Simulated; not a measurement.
# O8Be6Sr2, r2SCAN: a self-consistent calculation at fixed positions

Program: an electronic-structure code (development build), plane waves with its own PAW datasets. The cell is strained, with displaced atoms. It was generated, and needn't be a real material.

## Input

Lengths are in Å, energies in eV and positions fractional. Keys for the starting density, mixing and convergence are left out.

```yaml
crystal:
  lattice:
    - [4.68922, 0.015527, -0.021868]
    - [-2.331163, 3.981284, 0.016495]
    - [-0.042488, 0.012476, 8.820995]
  atoms:
    - { symbol: O, position: [0.646805, 0.348881, 0.26258] }
    - { symbol: O, position: [0.357578, 0.705857, 0.773501] }
    - { symbol: Be, position: [0.025821, 0.974542, 0.002359] }
    - { symbol: Be, position: [0.031201, 0.048972, 0.493385] }
    - { symbol: O, position: [0.6734, 0.011051, 0.019132] }
    - { symbol: O, position: [0.348219, 0.313947, 0.497933] }
    - { symbol: O, position: [0.03137, 0.644317, 0.00731] }
    - { symbol: O, position: [0.672006, 0.985817, 0.51317] }
    - { symbol: O, position: [0.366872, 0.319711, 0.997095] }
    - { symbol: O, position: [0.003039, 0.658516, 0.502052] }
    - { symbol: Sr, position: [0.322511, 0.677752, 0.239736] }
    - { symbol: Sr, position: [0.686427, 0.338655, 0.734784] }
    - { symbol: Be, position: [0.302591, 0.627448, 0.555803] }
    - { symbol: Be, position: [0.360099, 0.65658, 0.932303] }
    - { symbol: Be, position: [0.693797, 0.334281, 0.070786] }
    - { symbol: Be, position: [0.673738, 0.305381, 0.448199] }
kpoints:
  mp_grid: { grid: [5, 5, 2], shift: [0.0, 0.5, 0.5] }
magnetization:
  spin_polarized: false
scf:
  occupations: { method: fermi_dirac, width: 0.0698 }
  lower_state_search: "off"
hamiltonian:
  pseudopotentials: { kind: paw }
  xc: r2scan
basis:
  ecutwfc: 500
```

## Result

- Free energy: -12242.6270 eV per cell, -765.1642 eV per atom (its zero depends on the PAW datasets)
- Energy extrapolated to zero smearing: -12242.6270 eV per cell
- Valence electrons: 80
- k-points at the start of the run: 25
- Spin: not polarised

Electrons near each atom are the smooth valence density's integral over a sphere (radii in Å: O 0.95, Be 1.31, Sr 1.40). The spheres may overlap, only waves up to 11 Å⁻¹ are summed, and the values aren't ionic charges.

| Atom | Electrons |
|---|---|
| O 1 | 5.78 |
| O 2 | 5.83 |
| Be 3 | 3.89 |
| Be 4 | 4.91 |
| O 5 | 5.88 |
| O 6 | 6.01 |
| O 7 | 5.95 |
| O 8 | 5.92 |
| O 9 | 5.90 |
| O 10 | 5.91 |
| Sr 11 | 8.11 |
| Sr 12 | 8.09 |
| Be 13 | 3.94 |
| Be 14 | 5.13 |
| Be 15 | 4.94 |
| Be 16 | 4.82 |

Long-wave Fourier components of the smooth valence density, as the integral over the cell of the density times exp(-iG·r), in electrons:

| h k l | d, Å | Re | Im |
|---|---|---|---|
| 0 0 1 | 8.821 | 0.09 | -0.56 |
| 0 0 2 | 4.410 | 13.5 | -2.16 |
| 1 0 0 | 4.054 | -12.8 | 0.03 |
| 1 -1 0 | 4.031 | -14.0 | -1.95 |
| 0 1 0 | 3.989 | -10.7 | -0.18 |
| 1 0 -1 | 3.693 | 0.28 | -2.17 |
| 1 -1 -1 | 3.679 | -1.06 | 2.40 |
| 1 0 1 | 3.674 | -1.98 | -2.14 |
| 1 -1 1 | 3.653 | -2.72 | 0.89 |
| 0 1 1 | 3.639 | -0.40 | 2.18 |
| 0 1 -1 | 3.631 | -0.30 | 0.46 |
| 1 0 -2 | 2.995 | 6.29 | 0.12 |
| 1 -1 -2 | 2.990 | 7.91 | -1.77 |
| 1 0 2 | 2.975 | 11.6 | -1.30 |

This state isn't known to be the ground state.
